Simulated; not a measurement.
# Ca2In4P4, r2SCAN: a self-consistent calculation at fixed positions

Program: an electronic-structure code (development build), plane waves with its own PAW datasets. The cell is a slab in vacuum. It was generated, and needn't be a real material.

## Input

Lengths are in Å, energies in eV and positions fractional. Keys for the starting density, mixing and convergence are left out.

```yaml
crystal:
  lattice:
    - [18.185319, 0.0, 0.0]
    - [0.442304, 4.077402, 0.0]
    - [0.0, 0.0, 19.77235891]
  atoms:
    - { symbol: Ca, position: [0.473409, 0.61147, 0.53003206] }
    - { symbol: Ca, position: [0.987449, 0.83216, 0.43865461] }
    - { symbol: In, position: [0.298436, 0.197237, 0.56189723] }
    - { symbol: In, position: [0.801313, 0.979561, 0.53405033] }
    - { symbol: In, position: [0.152525, 0.241563, 0.53206371] }
    - { symbol: In, position: [0.657387, 0.00942, 0.49245948] }
    - { symbol: P, position: [0.389384, 0.187084, 0.45705049] }
    - { symbol: P, position: [0.872834, 0.438531, 0.49432812] }
    - { symbol: P, position: [0.069895, 0.849413, 0.57010693] }
    - { symbol: P, position: [0.589848, 0.539673, 0.42989307] }
kpoints:
  mp_grid: { grid: [1, 5, 1], shift: [0.5, 0.5, 0.0] }
magnetization:
  spin_polarized: false
scf:
  occupations: { method: fermi_dirac }
  lower_state_search: "off"
hamiltonian:
  pseudopotentials: { kind: paw }
  xc: r2scan
efield:
  axis: 3
  dipole_correction: true
basis:
  ecutwfc: 500
```

## Result

- Free energy: -29123.8243 eV per cell, -2912.3824 eV per atom (its zero depends on the PAW datasets)
- Energy extrapolated to zero smearing: -29123.7300 eV per cell
- Valence electrons: 92
- k-points at the start of the run: 3
- Spin: not polarised

Electrons near each atom are the smooth valence density's integral over a sphere (radii in Å: Ca 1.40, In 1.40, P 1.39). The spheres may overlap, only waves up to 11 Å⁻¹ are summed, and the values aren't ionic charges.

| Atom | Electrons |
|---|---|
| Ca 1 | 8.37 |
| Ca 2 | 8.29 |
| In 3 | 11.38 |
| In 4 | 11.45 |
| In 5 | 11.46 |
| In 6 | 11.38 |
| P 7 | 4.13 |
| P 8 | 4.36 |
| P 9 | 4.22 |
| P 10 | 4.17 |

Long-wave Fourier components of the smooth valence density, as its integral over the cell times exp(-iG·r), in electrons:

| h k l | d, Å | Re | Im |
|---|---|---|---|
| 0 0 1 | 19.772 | -86.9 | 6.17 |
| 1 0 0 | 18.079 | 0.52 | 0.22 |
| 1 0 1 | 13.342 | 6.31 | -0.33 |
| 1 0 -1 | 13.342 | -6.67 | -1.81 |
| 0 0 2 | 9.886 | 73.0 | -11.5 |
| 2 0 0 | 9.040 | -5.59 | -2.36 |
| 1 0 2 | 8.674 | -12.0 | 2.31 |
| 1 0 -2 | 8.674 | 10.6 | 4.36 |
| 2 0 1 | 8.221 | 4.49 | -5.35 |
| 2 0 -1 | 8.221 | 6.95 | 10.1 |
| 2 0 2 | 6.671 | -3.84 | 11.3 |
| 2 0 -2 | 6.671 | -8.18 | -16.4 |
| 0 0 3 | 6.591 | -54.1 | 15.3 |
| 1 0 3 | 6.192 | 15.5 | -5.59 |

This state isn't known to be the ground state.
